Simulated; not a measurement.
# S2C3NH7, a composed functional: a self-consistent calculation at fixed positions

Program: an electronic-structure code (development build), plane waves with its own PAW datasets. The system is an isolated atom, molecule or cluster in a periodic box.

## Input

Lengths are in Å, energies in eV and positions fractional. Keys for the starting density, mixing and convergence are left out.

```yaml
crystal:
  lattice:
    - [13.57517, 0.0, 0.0]
    - [0.0, 11.926404, 0.0]
    - [0.0, 0.0, 12.030362]
  atoms:
    - { symbol: S, position: [0.453438048, 0.435102047, 0.348742403] }
    - { symbol: C, position: [0.363046096, 0.406392315, 0.452340724] }
    - { symbol: "N", position: [0.364268973, 0.453589365, 0.547204745] }
    - { symbol: C, position: [0.43731426, 0.537552124, 0.58264096] }
    - { symbol: S, position: [0.550675066, 0.469377331, 0.622512134] }
    - { symbol: C, position: [0.632238882, 0.57445238, 0.570579847] }
    - { symbol: H, position: [0.446217898, 0.549019577, 0.343917833] }
    - { symbol: H, position: [0.30478117, 0.346915647, 0.433896676] }
    - { symbol: H, position: [0.410596824, 0.582492571, 0.656082167] }
    - { symbol: H, position: [0.45272857, 0.597205035, 0.516705259] }
    - { symbol: H, position: [0.596474841, 0.653084353, 0.570634082] }
    - { symbol: H, position: [0.69521883, 0.577583552, 0.625400292] }
    - { symbol: H, position: [0.655979116, 0.553752438, 0.485865977] }
kpoints:
  mp_grid: { grid: [1, 1, 1], shift: [0.0, 0.0, 0.0] }
magnetization:
  spin_polarized: false
scf:
  occupations: { method: fixed }
  lower_state_search: "off"
hamiltonian:
  pseudopotentials: { kind: paw }
  xc: { exchange: { slater: 0.23, b88: 0.77 }, correlation: pbe }
basis:
  ecutwfc: 420
```

## Result

- Free energy: -3022.5470 eV per cell, -232.5036 eV per atom (its zero depends on the PAW datasets)
- Valence electrons: 36
- k-points at the start of the run: 1
- Spin: not polarised

Electrons near each atom are the smooth valence density's integral over a sphere (radii in Å: S 1.32, C 1.06, N 1.02, H 0.66). The spheres may overlap, only waves up to 11 Å⁻¹ are summed, and the values aren't ionic charges.

| Atom | Electrons |
|---|---|
| S 1 | 5.67 |
| C 2 | 4.71 |
| N 3 | 5.39 |
| C 4 | 4.59 |
| S 5 | 5.73 |
| C 6 | 4.58 |
| H 7 | 0.73 |
| H 8 | 0.87 |
| H 9 | 0.87 |
| H 10 | 0.88 |
| H 11 | 0.91 |
| H 12 | 0.88 |
| H 13 | 0.86 |

Long-wave Fourier components of the smooth valence density, as its integral over the cell times exp(-iG·r), in electrons:

| h k l | d, Å | Re | Im |
|---|---|---|---|
| 1 0 0 | 13.575 | -27.7 | -4.88 |
| 0 0 1 | 12.030 | -28.0 | 4.03 |
| 0 1 0 | 11.926 | -31.4 | -2.34 |
| 1 0 1 | 9.004 | 17.3 | 1.37 |
| 1 0 -1 | 9.004 | 24.6 | 7.04 |
| 1 1 0 | 8.960 | 19.2 | 5.85 |
| 1 -1 0 | 8.960 | 29.4 | 2.51 |
| 0 1 1 | 8.470 | 20.8 | -2.42 |
| 0 1 -1 | 8.470 | 27.8 | 5.42 |
| 1 1 1 | 7.186 | -8.35 | -1.28 |
| 1 1 -1 | 7.186 | -19.2 | -7.66 |
| 1 -1 1 | 7.186 | -22.5 | -0.41 |
| 1 -1 -1 | 7.186 | -23.2 | -5.07 |
| 2 0 0 | 6.788 | 9.80 | 6.89 |

This state isn't known to be the ground state.
